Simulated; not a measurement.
# LiIF6, LDA: a self-consistent calculation at fixed positions

Program: an electronic-structure code (development build), plane waves with its own PAW datasets. The cell is disordered. It was generated, and needn't be a real material.

## Input

Lengths are in Å, energies in eV and positions fractional. Keys for the starting density, mixing and convergence are left out.

```yaml
crystal:
  lattice:
    - [6.185138, 0.277623, -0.464877]
    - [-0.585761, 4.907657, 0.150271]
    - [-0.681904, -0.186255, 4.814582]
  atoms:
    - { symbol: Li, position: [0.904217, 0.865274, 0.250163] }
    - { symbol: I, position: [0.479514, 0.010826, 0.670542] }
    - { symbol: F, position: [0.122516, 0.184562, 0.906011] }
    - { symbol: F, position: [0.828552, 0.413404, 0.904984] }
    - { symbol: F, position: [0.137846, 0.59308, 0.720468] }
    - { symbol: F, position: [0.191232, 0.390026, 0.328898] }
    - { symbol: F, position: [0.84462, 0.355071, 0.466788] }
    - { symbol: F, position: [0.414895, 0.690401, 0.159531] }
kpoints:
  mp_grid: { grid: [3, 4, 4], shift: [0.0, 0.5, 0.0] }
magnetization:
  spin_polarized: false
scf:
  occupations: { method: fermi_dirac, width: 0.0696 }
  lower_state_search: "off"
hamiltonian:
  pseudopotentials: { kind: paw }
  xc: lda
basis:
  ecutwfc: 420
```

## Result

- Free energy: -12303.7875 eV per cell, -1537.9734 eV per atom (its zero depends on the PAW datasets)
- Energy extrapolated to zero smearing: -12303.6753 eV per cell
- Valence electrons: 62
- k-points at the start of the run: 24
- Spin: not polarised

Electrons near each atom are the smooth valence density's integral over a sphere (radii in Å: Li 1.40, I 1.40, F 0.96). The spheres may overlap, only waves up to 11 Å⁻¹ are summed, and the values aren't ionic charges.

| Atom | Electrons |
|---|---|
| Li 1 | 2.09 |
| I 2 | 14.52 |
| F 3 | 6.38 |
| F 4 | 6.39 |
| F 5 | 6.36 |
| F 6 | 6.36 |
| F 7 | 6.40 |
| F 8 | 6.40 |

Long-wave Fourier components of the smooth valence density, as its integral over the cell times exp(-iG·r), in electrons:

| h k l | d, Å | Re | Im |
|---|---|---|---|
| 1 0 0 | 6.046 | 0.22 | -8.41 |
| 0 1 0 | 4.930 | -4.77 | -8.13 |
| 0 0 1 | 4.752 | -2.71 | 10.5 |
| 1 0 -1 | 4.201 | 4.09 | 1.18 |
| 1 -1 0 | 3.971 | -20.3 | 9.31 |
| 1 1 0 | 3.686 | -12.3 | -10.8 |
| 0 1 -1 | 3.435 | -5.94 | -6.64 |
| 0 1 1 | 3.408 | 1.74 | 10.7 |
| 1 0 1 | 3.397 | 3.13 | -3.24 |
| 1 -1 -1 | 3.272 | 0.92 | 16.5 |
| 1 1 -1 | 3.128 | 5.38 | 3.12 |
| 2 0 0 | 3.023 | 3.19 | 4.11 |
| 1 -1 1 | 2.863 | 18.3 | -13.4 |
| 2 0 -1 | 2.843 | -8.20 | -8.31 |

This state isn't known to be the ground state.
